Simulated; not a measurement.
# Zr4P8, a composed functional: a self-consistent calculation at fixed positions

Program: an electronic-structure code (development build), plane waves with its own PAW datasets. The cell is a slab in vacuum. It was generated, and needn't be a real material.

## Input

Lengths are in Å, energies in eV and positions fractional. Keys for the starting density, mixing and convergence are left out.

```yaml
crystal:
  lattice:
    - [8.536288, 0.0, 0.0]
    - [0.097178, -3.387967, 0.0]
    - [0.0, 0.0, 22.67304879]
  atoms:
    - { symbol: Zr, position: [0.157985, 0.278062, 0.48253936] }
    - { symbol: Zr, position: [0.660463, 0.78766, 0.46746181] }
    - { symbol: Zr, position: [0.32352, 0.242086, 0.62510556] }
    - { symbol: Zr, position: [0.835399, 0.734338, 0.6031604] }
    - { symbol: P, position: [0.619686, 0.26585, 0.37755854] }
    - { symbol: P, position: [0.1279, 0.793954, 0.57005456] }
    - { symbol: P, position: [0.831276, 0.268563, 0.51561004] }
    - { symbol: P, position: [0.374747, 0.77208, 0.42883203] }
    - { symbol: P, position: [0.037353, 0.269464, 0.37489444] }
    - { symbol: P, position: [0.508258, 0.760438, 0.56834264] }
    - { symbol: P, position: [0.450595, 0.27029, 0.51183916] }
    - { symbol: P, position: [0.961679, 0.769407, 0.43509648] }
kpoints:
  mp_grid: { grid: [2, 5, 1], shift: [0.5, 0.0, 0.0] }
magnetization:
  spin_polarized: false
scf:
  occupations: { method: fermi_dirac }
  lower_state_search: "off"
hamiltonian:
  pseudopotentials: { kind: paw }
  xc: { exchange: { rpbe: 0.62, rpw86: 0.38 }, correlation: pbe }
efield:
  axis: 3
  dipole_correction: true
basis:
  ecutwfc: 420
```

## Result

- Free energy: -22915.0603 eV per cell, -1909.5884 eV per atom (its zero depends on the PAW datasets)
- Energy extrapolated to zero smearing: -22914.9008 eV per cell
- Valence electrons: 88
- k-points at the start of the run: 5
- Spin: not polarised

Electrons near each atom are the smooth valence density's integral over a sphere (radii in Å: Zr 1.40, P 1.39). The spheres may overlap, only waves up to 11 Å⁻¹ are summed, and the values aren't ionic charges.

| Atom | Electrons |
|---|---|
| Zr 1 | 10.31 |
| Zr 2 | 10.49 |
| Zr 3 | 10.04 |
| Zr 4 | 10.00 |
| P 5 | 4.13 |
| P 6 | 4.75 |
| P 7 | 4.90 |
| P 8 | 4.43 |
| P 9 | 4.50 |
| P 10 | 5.08 |
| P 11 | 5.17 |
| P 12 | 4.91 |

Long-wave Fourier components of the smooth valence density, as its integral over the cell times exp(-iG·r), in electrons:

| h k l | d, Å | Re | Im |
|---|---|---|---|
| 0 0 1 | 22.673 | -75.7 | 5.75 |
| 0 0 2 | 11.336 | 45.9 | -7.57 |
| 1 0 0 | 8.533 | -0.32 | -0.80 |
| 1 0 1 | 7.986 | 3.66 | -1.21 |
| 1 0 -1 | 7.986 | -3.29 | 1.32 |
| 0 0 3 | 7.558 | -14.5 | 4.02 |
| 1 0 2 | 6.817 | -4.19 | 2.69 |
| 1 0 -2 | 6.817 | 4.20 | 0.18 |
| 0 0 4 | 5.668 | -5.05 | 3.40 |
| 1 0 3 | 5.658 | 1.92 | -2.03 |
| 1 0 -3 | 5.658 | -1.68 | -2.27 |
| 1 0 4 | 4.721 | 0.90 | -0.57 |
| 1 0 -4 | 4.721 | -2.24 | 2.83 |
| 0 0 5 | 4.535 | 8.80 | -11.4 |

This state isn't known to be the ground state.
